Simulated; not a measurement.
# NdAl, PBEsol: a self-consistent calculation at fixed positions

Program: an electronic-structure code (development build), plane waves with its own PAW datasets. The cell is a known structure type with other elements put in, at an estimated volume. It was generated, and needn't be a real material.

## Input

Lengths are in Å, energies in eV and positions fractional. Keys for the starting density, mixing and convergence are left out.

```yaml
crystal:
  lattice:
    - [0.0, 2.44919952, 2.44919952]
    - [2.44919952, 0.0, 2.44919952]
    - [2.44919952, 2.44919952, 0.0]
  atoms:
    - { symbol: Nd, position: [0.5, 0.5, 0.5], spin: 3, spin_axis: [1.0, 0.0, 0.0] }
    - { symbol: Al, position: [0.0, 0.0, 0.0] }
kpoints:
  mp_grid: { grid: [6, 6, 6], shift: [0.0, 0.0, 0.0] }
magnetization:
  noncollinear: true
  spin_orbit: false
  spin_spiral: { q: [0.0, 0.0, 0.0] }
scf:
  occupations: { method: cold, width: 0.0881 }
hamiltonian:
  pseudopotentials: { kind: paw }
  xc: pbesol
basis:
  ecutwfc: 420
```

## Result

- Free energy: -7755.1759 eV per cell, -3877.5879 eV per atom (its zero depends on the PAW datasets)
- Energy extrapolated to zero smearing: -7755.1761 eV per cell
- Valence electrons: 17
- k-points at the start of the run: 16
- Spin: spinor wavefunctions

Electrons near each atom are the smooth valence density's integral over a sphere (radii in Å: Nd 1.40, Al 1.40). The spheres may overlap, only waves up to 11 Å⁻¹ are summed, and the values aren't ionic charges. The spin moments are the program's own, under a smooth weight round each atom that overlaps its neighbours', so an atom can show some of a neighbour's spin and they needn't add up to the total. Each is in the spiral's frame at its atom.

| Atom | Electrons | Spin moment (x, y, z), μB |
|---|---|---|
| Nd 1 | 12.57 | 2.92, 0.00, 0.00 |
| Al 2 | 3.36 | 0.27, 0.00, 0.00 |

Long-wave Fourier components of the smooth valence density, as its integral over the cell times exp(-iG·r), in electrons:

| h k l | d, Å | Re | Im |
|---|---|---|---|
| 0 0 1 | 2.828 | -5.64 | 0.00 |
| 0 1 0 | 2.828 | -5.64 | 0.00 |
| 1 0 0 | 2.828 | -5.64 | 0.00 |
| 1 1 1 | 2.828 | -5.64 | 0.00 |
| 0 1 1 | 2.449 | 4.88 | 0.00 |
| 1 0 1 | 2.449 | 4.88 | 0.00 |
| 1 1 0 | 2.449 | 4.88 | 0.00 |
| 1 2 1 | 1.732 | 1.72 | 0.00 |
| 2 1 1 | 1.732 | 1.72 | 0.00 |
| 0 1 -1 | 1.732 | 1.72 | 0.00 |
| 1 0 -1 | 1.732 | 1.72 | 0.00 |
| 1 1 2 | 1.732 | 1.72 | 0.00 |
| 1 -1 0 | 1.732 | 1.72 | 0.00 |
| 0 1 2 | 1.477 | -1.01 | 0.00 |

This state isn't known to be the ground state. An open f shell has many self-consistent states, and a run often ends in a higher one.
